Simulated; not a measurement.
# Mn6As6Zn3, r2SCAN: a self-consistent calculation at fixed positions

Program: an electronic-structure code (development build), plane waves with its own PAW datasets. The cell is a slab in vacuum. It was generated, and needn't be a real material.

## Input

Lengths are in Å, energies in eV and positions fractional. Keys for the starting density, mixing and convergence are left out.

```yaml
crystal:
  lattice:
    - [4.080486, 0.0, 0.0]
    - [-2.016597, -7.538839, 0.0]
    - [0.0, 0.0, 25.75890082]
  atoms:
    - { symbol: Mn, position: [0.142649, 0.483421, 0.37774811] }
    - { symbol: Mn, position: [0.775102, 0.72088, 0.49985818] }
    - { symbol: Mn, position: [0.387697, 0.954711, 0.62492541] }
    - { symbol: Mn, position: [0.338384, 0.83735, 0.42668469] }
    - { symbol: Mn, position: [0.943429, 0.093856, 0.55442774] }
    - { symbol: Mn, position: [0.549475, 0.32279, 0.67001698] }
    - { symbol: As, position: [0.294261, 0.787511, 0.32998303] }
    - { symbol: As, position: [0.929411, 0.020968, 0.44832649] }
    - { symbol: As, position: [0.540291, 0.261537, 0.57348673] }
    - { symbol: As, position: [0.538932, 0.308244, 0.36024265] }
    - { symbol: As, position: [0.188323, 0.543764, 0.47670282] }
    - { symbol: As, position: [0.795129, 0.771145, 0.59838779] }
    - { symbol: Zn, position: [0.893487, 0.050511, 0.34531616] }
    - { symbol: Zn, position: [0.565158, 0.298218, 0.46546759] }
    - { symbol: Zn, position: [0.186283, 0.523712, 0.58682587] }
kpoints:
  mp_grid: { grid: [5, 3, 1], shift: [0.5, 0.5, 0.0] }
magnetization:
  spin_polarized: false
scf:
  occupations: { method: gaussian, width: 0.0313 }
  lower_state_search: "off"
hamiltonian:
  pseudopotentials: { kind: paw }
  xc: r2scan
efield:
  axis: 3
  dipole_correction: true
  amplitude: 0.01
basis:
  ecutwfc: 500
```

## Result

- Free energy: -62570.2644 eV per cell, -4171.3510 eV per atom (its zero depends on the PAW datasets)
- Energy extrapolated to zero smearing: -62570.2563 eV per cell
- Valence electrons: 216
- k-points at the start of the run: 8
- Spin: not polarised

Electrons near each atom are the smooth valence density's integral over a sphere (radii in Å: Mn 1.40, As 1.40, Zn 1.40). The spheres may overlap, only waves up to 11 Å⁻¹ are summed, and the values aren't ionic charges.

| Atom | Electrons |
|---|---|
| Mn 1 | 14.25 |
| Mn 2 | 14.29 |
| Mn 3 | 14.09 |
| Mn 4 | 14.32 |
| Mn 5 | 14.24 |
| Mn 6 | 13.84 |
| As 7 | 13.83 |
| As 8 | 14.08 |
| As 9 | 14.15 |
| As 10 | 13.99 |
| As 11 | 14.15 |
| As 12 | 14.06 |
| Zn 13 | 10.89 |
| Zn 14 | 10.94 |
| Zn 15 | 10.91 |

Long-wave Fourier components of the smooth valence density, as its integral over the cell times exp(-iG·r), in electrons:

| h k l | d, Å | Re | Im |
|---|---|---|---|
| 0 0 1 | 25.759 | -170 | -10.8 |
| 0 0 2 | 12.880 | 68.0 | 9.75 |
| 0 0 3 | 8.586 | 19.3 | 2.58 |
| 0 1 0 | 7.539 | 5.53 | -2.08 |
| 0 1 1 | 7.235 | 5.56 | -1.06 |
| 0 1 -1 | 7.235 | -12.7 | -0.87 |
| 0 1 2 | 6.506 | -7.98 | 3.27 |
| 0 1 -2 | 6.506 | 6.24 | 11.3 |
| 0 0 4 | 6.440 | -45.5 | -13.0 |
| 0 1 3 | 5.665 | 3.48 | -1.96 |
| 0 1 -3 | 5.665 | 6.63 | -19.7 |
| 0 0 5 | 5.152 | 21.5 | 8.30 |
| 0 1 4 | 4.896 | -5.67 | 1.45 |
| 0 1 -4 | 4.896 | -8.96 | 14.5 |

This state isn't known to be the ground state.
